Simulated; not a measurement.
# IYbTl2O4, r2SCAN: a self-consistent calculation at fixed positions

Program: an electronic-structure code (development build), plane waves with its own PAW datasets. The cell is a known structure type with other elements put in, at an estimated volume. It was generated, and needn't be a real material.

## Input

Lengths are in Å, energies in eV and positions fractional. Keys for the starting density, mixing and convergence are left out.

```yaml
crystal:
  lattice:
    - [3.839539, 0.0, 0.0]
    - [0.0, 3.839539, 0.0]
    - [0.0, 0.0, 9.460623]
  atoms:
    - { symbol: I, position: [0.0, 0.0, 0.5] }
    - { symbol: Yb, position: [0.0, 0.0, 0.0] }
    - { symbol: Tl, position: [0.5, 0.5, 0.7429] }
    - { symbol: Tl, position: [0.5, 0.5, 0.2571] }
    - { symbol: O, position: [0.5, 0.0, 0.862] }
    - { symbol: O, position: [0.0, 0.5, 0.862] }
    - { symbol: O, position: [0.5, 0.0, 0.138] }
    - { symbol: O, position: [0.0, 0.5, 0.138] }
kpoints:
  mp_grid: { grid: [5, 5, 2], shift: [0.5, 0.5, 0.0] }
magnetization:
  spin_polarized: false
scf:
  occupations: { method: fermi_dirac, width: 0.1147 }
  lower_state_search: standard
hamiltonian:
  pseudopotentials: { kind: paw }
  xc: r2scan
basis:
  ecutwfc: 500
```

## Result

- Free energy: -46525.0354 eV per cell, -5815.6294 eV per atom (its zero depends on the PAW datasets)
- Energy extrapolated to zero smearing: -46524.8962 eV per cell
- Valence electrons: 91
- k-points at the start of the run: 12
- Spin: not polarised

Electrons near each atom are the smooth valence density's integral over a sphere (radii in Å: I 1.40, Yb 1.40, Tl 1.40, O 0.95). The spheres may overlap, only waves up to 11 Å⁻¹ are summed, and the values aren't ionic charges.

| Atom | Electrons |
|---|---|
| I 1 | 15.06 |
| Yb 2 | 22.07 |
| Tl 3 | 11.24 |
| Tl 4 | 11.24 |
| O 5 | 5.66 |
| O 6 | 5.66 |
| O 7 | 5.66 |
| O 8 | 5.66 |

Long-wave Fourier components of the smooth valence density, as its integral over the cell times exp(-iG·r), in electrons:

| h k l | d, Å | Re | Im |
|---|---|---|---|
| 0 0 1 | 9.461 | 21.0 | 0.00 |
| 0 0 2 | 4.730 | 10.6 | 0.00 |
| 0 1 0 | 3.840 | 13.7 | 0.00 |
| 1 0 0 | 3.840 | 13.7 | 0.00 |
| 0 1 1 | 3.558 | 7.13 | 0.00 |
| 0 1 -1 | 3.558 | 7.13 | 0.00 |
| 1 0 1 | 3.558 | 7.13 | 0.00 |
| 1 0 -1 | 3.558 | 7.13 | 0.00 |
| 0 0 3 | 3.154 | -7.81 | 0.00 |
| 0 1 2 | 2.981 | 40.0 | 0.00 |
| 0 1 -2 | 2.981 | 40.0 | 0.00 |
| 1 0 2 | 2.981 | 40.0 | 0.00 |
| 1 0 -2 | 2.981 | 40.0 | 0.00 |
| 1 1 0 | 2.715 | 20.0 | 0.00 |

This state isn't known to be the ground state.
